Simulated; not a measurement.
# F12Cr4Cs4, r2SCAN: a self-consistent calculation at fixed positions

Program: an electronic-structure code (development build), plane waves with its own PAW datasets. The cell is a known structure type with other elements put in, then strained and with its atoms displaced. It was generated, and needn't be a real material.

## Input

Lengths are in Å, energies in eV and positions fractional. Keys for the starting density, mixing and convergence are left out.

```yaml
crystal:
  lattice:
    - [-6.303919, 0.020534, 8.302578]
    - [3.121337, -3.164191, 4.120439]
    - [3.172954, 3.287959, 4.174875]
  atoms:
    - { symbol: F, position: [0.120146, 0.615955, 0.641677] }
    - { symbol: F, position: [0.620324, 0.103476, 0.133322] }
    - { symbol: F, position: [0.398542, 0.874907, 0.848334] }
    - { symbol: F, position: [0.879755, 0.347761, 0.423407] }
    - { symbol: Cr, position: [0.981398, 0.505366, 0.512946], spin: 3.0 }
    - { symbol: Cr, position: [0.48266, 0.022786, 0.96893], spin: 3.0 }
    - { symbol: Cr, position: [0.238804, 0.750956, 0.807571], spin: 3.0 }
    - { symbol: Cr, position: [0.745958, 0.272399, 0.239109], spin: 3.0 }
    - { symbol: Cs, position: [0.117182, 0.158636, 0.096759] }
    - { symbol: Cs, position: [0.627805, 0.617365, 0.645958] }
    - { symbol: Cs, position: [0.370522, 0.406313, 0.369087] }
    - { symbol: Cs, position: [0.86017, 0.922877, 0.860854] }
    - { symbol: F, position: [0.397976, 0.891776, 0.36966] }
    - { symbol: F, position: [0.862734, 0.393633, 0.860924] }
    - { symbol: F, position: [0.376724, 0.407074, 0.84785] }
    - { symbol: F, position: [0.866242, 0.916362, 0.376417] }
    - { symbol: F, position: [0.123753, 0.642094, 0.115756] }
    - { symbol: F, position: [0.622234, 0.113059, 0.644309] }
    - { symbol: F, position: [0.133803, 0.105652, 0.612407] }
    - { symbol: F, position: [0.628226, 0.602626, 0.135114] }
kpoints:
  mp_grid: { grid: [2, 4, 4], shift: [0.5, 0.0, 0.0] }
magnetization:
  spin_polarized: true
scf:
  occupations: { method: gaussian, width: 0.0119 }
hamiltonian:
  pseudopotentials: { kind: paw }
  xc: r2scan
basis:
  ecutwfc: 500
```

## Result

- Free energy: -46011.4142 eV per cell, -2300.5707 eV per atom (its zero depends on the PAW datasets)
- Energy extrapolated to zero smearing: -46011.4142 eV per cell
- Valence electrons: 176
- k-points at the start of the run: 16
- Spin: collinear
- Total spin moment of the cell: about 16.0 μB

Electrons near each atom are the smooth valence density's integral over a sphere (radii in Å: F 0.96, Cr 1.40, Cs 1.40). The spheres may overlap, only waves up to 11 Å⁻¹ are summed, and the values aren't ionic charges. The spin moments are the program's own, from other spheres that don't overlap.

| Atom | Electrons | Spin moment, μB |
|---|---|---|
| F 1 | 6.72 | 0.02 |
| F 2 | 6.72 | 0.01 |
| F 3 | 6.80 | 0.04 |
| F 4 | 6.78 | 0.03 |
| Cr 5 | 13.09 | 3.06 |
| Cr 6 | 13.22 | 2.93 |
| Cr 7 | 13.12 | 3.07 |
| Cr 8 | 12.94 | 3.17 |
| Cs 9 | 6.71 | 0.01 |
| Cs 10 | 6.73 | 0.00 |
| Cs 11 | 6.71 | 0.00 |
| Cs 12 | 6.73 | 0.00 |
| F 13 | 6.69 | 0.00 |
| F 14 | 6.74 | 0.03 |
| F 15 | 6.72 | 0.02 |
| F 16 | 6.72 | 0.02 |
| F 17 | 6.75 | 0.04 |
| F 18 | 6.72 | 0.02 |
| F 19 | 6.71 | 0.01 |
| F 20 | 6.73 | 0.02 |

Long-wave Fourier components of the smooth valence density, as its integral over the cell times exp(-iG·r), in electrons:

| h k l | d, Å | Re | Im |
|---|---|---|---|
| 1 0 0 | 10.040 | -1.62 | 2.74 |
| 0 0 1 | 5.484 | 3.05 | 7.86 |
| 0 1 0 | 5.369 | -0.40 | -2.53 |
| 1 0 1 | 5.136 | -1.27 | -5.54 |
| 1 1 1 | 5.063 | 3.73 | -0.73 |
| 1 1 0 | 5.051 | 1.77 | -1.30 |
| 2 0 0 | 5.020 | 1.21 | 2.22 |
| 0 1 1 | 5.014 | -1.60 | 3.94 |
| 1 0 -1 | 4.543 | -47.4 | -6.07 |
| 1 -1 0 | 4.471 | -49.5 | -0.23 |
| 2 1 1 | 4.149 | 48.3 | 1.21 |
| 1 -1 -1 | 4.069 | -4.61 | 2.10 |
| 2 0 1 | 4.003 | -6.29 | -2.94 |
| 2 1 0 | 3.967 | 6.69 | 1.19 |

This state isn't known to be the ground state.
